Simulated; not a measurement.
# Mo6Sn2, a composed functional: a self-consistent calculation at fixed positions

Program: an electronic-structure code (development build), plane waves with its own PAW datasets. The cell matches entry 1521796 of the Crystallography Open Database, at 0.979 times its volume per atom.

## Input

Lengths are in Å, energies in eV and positions fractional. Keys for the starting density, mixing and convergence are left out.

```yaml
crystal:
  lattice:
    - [5.05723965, 0.0, 0.0]
    - [0.0, 5.05723965, 0.0]
    - [0.0, 0.0, 5.05723965]
  atoms:
    - { symbol: Mo, position: [0.25, 0.0, 0.5] }
    - { symbol: Mo, position: [0.5, 0.75, 0.0] }
    - { symbol: Mo, position: [0.75, 0.0, 0.5] }
    - { symbol: Mo, position: [0.5, 0.25, 0.0] }
    - { symbol: Mo, position: [0.0, 0.5, 0.75] }
    - { symbol: Mo, position: [0.0, 0.5, 0.25] }
    - { symbol: Sn, position: [0.0, 0.0, 0.0] }
    - { symbol: Sn, position: [0.5, 0.5, 0.5] }
kpoints:
  mp_grid: { grid: [4, 4, 4], shift: [0.5, 0.5, 0.5] }
magnetization:
  spin_polarized: false
scf:
  occupations: { method: fermi_dirac, width: 0.0386 }
  lower_state_search: "off"
hamiltonian:
  pseudopotentials: { kind: paw }
  xc: { exchange: rpbe, correlation: lyp }
basis:
  ecutwfc: 420
```

## Result

- Free energy: -41820.2280 eV per cell, -5227.5285 eV per atom (its zero depends on the PAW datasets)
- Energy extrapolated to zero smearing: -41820.2224 eV per cell
- Valence electrons: 112
- k-points at the start of the run: 4
- Spin: not polarised

Electrons near each atom are the smooth valence density's integral over a sphere (radii in Å: Mo 1.40, Sn 1.40). The spheres may overlap, only waves up to 11 Å⁻¹ are summed, and the values aren't ionic charges.

| Atom | Electrons |
|---|---|
| Mo 1 | 12.88 |
| Mo 2 | 12.88 |
| Mo 3 | 12.88 |
| Mo 4 | 12.88 |
| Mo 5 | 12.88 |
| Mo 6 | 12.88 |
| Sn 7 | 12.79 |
| Sn 8 | 12.79 |

Long-wave Fourier components of the smooth valence density, as its integral over the cell times exp(-iG·r), in electrons:

| h k l | d, Å | Re | Im |
|---|---|---|---|
| 0 1 1 | 3.576 | 0.50 | 0.00 |
| 0 1 -1 | 3.576 | 0.50 | 0.00 |
| 1 0 1 | 3.576 | 0.50 | 0.00 |
| 1 0 -1 | 3.576 | 0.50 | 0.00 |
| 1 1 0 | 3.576 | 0.50 | 0.00 |
| 1 -1 0 | 3.576 | 0.50 | 0.00 |
| 0 0 2 | 2.529 | 26.6 | 0.00 |
| 0 2 0 | 2.529 | 26.6 | 0.00 |
| 2 0 0 | 2.529 | 26.6 | 0.00 |
| 0 1 2 | 2.262 | 21.4 | 0.00 |
| 0 1 -2 | 2.262 | 21.4 | 0.00 |
| 0 2 1 | 2.262 | -21.4 | 0.00 |
| 0 2 -1 | 2.262 | -21.4 | 0.00 |
| 1 0 2 | 2.262 | -21.4 | 0.00 |

This state isn't known to be the ground state.
